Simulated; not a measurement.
# Na2Ni2N2, LDA +U: a self-consistent calculation at fixed positions

Program: an electronic-structure code (development build), plane waves with its own PAW datasets. The cell is a known structure type with other elements put in, at an estimated volume. It was generated, and needn't be a real material.

## Input

Lengths are in Å, energies in eV and positions fractional. Keys for the starting density, mixing and convergence are left out.

```yaml
crystal:
  lattice:
    - [3.480939, 0.0, 0.0]
    - [0.0, 3.480939, 0.0]
    - [0.0, 0.0, 6.813927]
  atoms:
    - { symbol: Na, position: [0.0, 0.0, 0.25] }
    - { symbol: Na, position: [0.0, 0.0, 0.75] }
    - { symbol: Ni, position: [0.5, 0.5, 0.0] }
    - { symbol: Ni, position: [0.5, 0.5, 0.5] }
    - { symbol: "N", position: [0.0, 0.5, 0.0] }
    - { symbol: "N", position: [0.5, 0.0, 0.5] }
kpoints:
  mp_grid: { grid: [5, 5, 3], shift: [0.0, 0.0, 0.5] }
magnetization:
  spin_polarized: true
  magnetic_field: 22.06
scf:
  occupations: { method: fermi_dirac }
hamiltonian:
  pseudopotentials: { kind: paw }
  xc: lda
  hubbard:
    projectors: all-electron-ortho-atomic
    sites: [{ species: Ni, l: d, u: 4.3, j: 0.84 }]
basis:
  ecutwfc: 420
```

## Result

- Free energy: -15223.5645 eV per cell, -2537.2608 eV per atom (its zero depends on the PAW datasets)
- Energy extrapolated to zero smearing: -15223.4994 eV per cell
- Valence electrons: 64
- k-points at the start of the run: 12
- Spin: collinear
- Total spin moment of the cell: about 0.2 μB

Electrons near each atom are the smooth valence density's integral over a sphere (radii in Å: Na 1.40, Ni 1.38, N 1.02). The spheres may overlap, only waves up to 11 Å⁻¹ are summed, and the values aren't ionic charges. The spin moments are the program's own, from other spheres that don't overlap.

| Atom | Electrons | Spin moment, μB |
|---|---|---|
| Na 1 | 8.42 | 0.00 |
| Na 2 | 8.42 | 0.00 |
| Ni 3 | 18.51 | 0.06 |
| Ni 4 | 18.51 | 0.06 |
| N 5 | 4.90 | 0.02 |
| N 6 | 4.90 | 0.02 |

Long-wave Fourier components of the smooth valence density, as its integral over the cell times exp(-iG·r), in electrons:

| h k l | d, Å | Re | Im |
|---|---|---|---|
| 0 1 0 | 3.481 | -14.9 | 0.00 |
| 1 0 0 | 3.481 | -14.9 | 0.00 |
| 0 0 2 | 3.407 | 22.1 | 0.00 |
| 0 1 1 | 3.100 | -6.86 | 0.00 |
| 0 1 -1 | 3.100 | -6.86 | 0.00 |
| 1 0 1 | 3.100 | 6.86 | 0.00 |
| 1 0 -1 | 3.100 | 6.86 | 0.00 |
| 1 1 0 | 2.461 | 31.1 | 0.00 |
| 1 -1 0 | 2.461 | 31.1 | 0.00 |
| 0 1 2 | 2.435 | -36.2 | 0.00 |
| 0 1 -2 | 2.435 | -36.2 | 0.00 |
| 1 0 2 | 2.435 | -36.2 | 0.00 |
| 1 0 -2 | 2.435 | -36.2 | 0.00 |
| 1 1 2 | 1.995 | 6.29 | 0.00 |

This state isn't known to be the ground state.
